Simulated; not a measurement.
# Ir4Nd2, PBE: a self-consistent calculation at fixed positions

Program: an electronic-structure code (development build), plane waves with its own PAW datasets. The cell is a known structure type with other elements put in, then strained and with its atoms displaced. It was generated, and needn't be a real material.

## Input

Lengths are in Å, energies in eV and positions fractional. Keys for the starting density, mixing and convergence are left out.

```yaml
crystal:
  lattice:
    - [-0.058176, 3.938649, 3.928081]
    - [3.803687, 0.104056, 3.765849]
    - [4.000736, 3.973466, -0.092993]
  atoms:
    - { symbol: Ir, position: [0.618337, 0.600857, 0.643541] }
    - { symbol: Ir, position: [0.123787, 0.624612, 0.629813] }
    - { symbol: Ir, position: [0.616364, 0.631045, 0.125121] }
    - { symbol: Ir, position: [0.619992, 0.141804, 0.614945] }
    - { symbol: Nd, position: [0.004998, 0.992457, 0.990745] }
    - { symbol: Nd, position: [0.242358, 0.250257, 0.250079] }
kpoints:
  mp_grid: { grid: [4, 4, 4], shift: [0.5, 0.5, 0.5] }
magnetization:
  spin_polarized: false
scf:
  occupations: { method: fermi_dirac }
  lower_state_search: "off"
hamiltonian:
  pseudopotentials: { kind: paw }
  xc: pbe
basis:
  ecutwfc: 420
```

## Result

- Free energy: -62404.2376 eV per cell, -10400.7063 eV per atom (its zero depends on the PAW datasets)
- Energy extrapolated to zero smearing: -62403.6949 eV per cell
- Valence electrons: 96
- k-points at the start of the run: 32
- Spin: not polarised

Electrons near each atom are the smooth valence density's integral over a sphere (radii in Å: Ir 1.40, Nd 1.40). The spheres may overlap, only waves up to 11 Å⁻¹ are summed, and the values aren't ionic charges.

| Atom | Electrons |
|---|---|
| Ir 1 | 15.95 |
| Ir 2 | 15.91 |
| Ir 3 | 15.89 |
| Ir 4 | 15.98 |
| Nd 5 | 11.57 |
| Nd 6 | 11.57 |

Long-wave Fourier components of the smooth valence density, as the integral over the cell of the density times exp(-iG·r), in electrons:

| h k l | d, Å | Re | Im |
|---|---|---|---|
| 0 0 1 | 4.636 | -8.32 | 10.5 |
| 1 0 0 | 4.583 | -9.80 | 7.70 |
| 1 1 1 | 4.493 | -10.5 | -7.57 |
| 0 1 0 | 4.336 | -11.0 | 7.39 |
| 0 1 1 | 3.923 | 1.04 | 0.93 |
| 1 0 1 | 3.902 | -0.13 | -0.10 |
| 1 1 0 | 3.887 | 3.35 | -0.07 |
| 1 0 -1 | 2.856 | 11.9 | 0.05 |
| 1 1 2 | 2.818 | 11.7 | 1.32 |
| 2 1 1 | 2.781 | 11.6 | 0.65 |
| 0 1 -1 | 2.727 | 11.1 | 4.47 |
| 1 -1 0 | 2.717 | 11.2 | -1.61 |
| 1 2 1 | 2.675 | 11.2 | -0.41 |
| 0 1 2 | 2.427 | 16.7 | 15.4 |

This state isn't known to be the ground state. Spin polarisation was switched off, and a magnetic state may lie much lower.
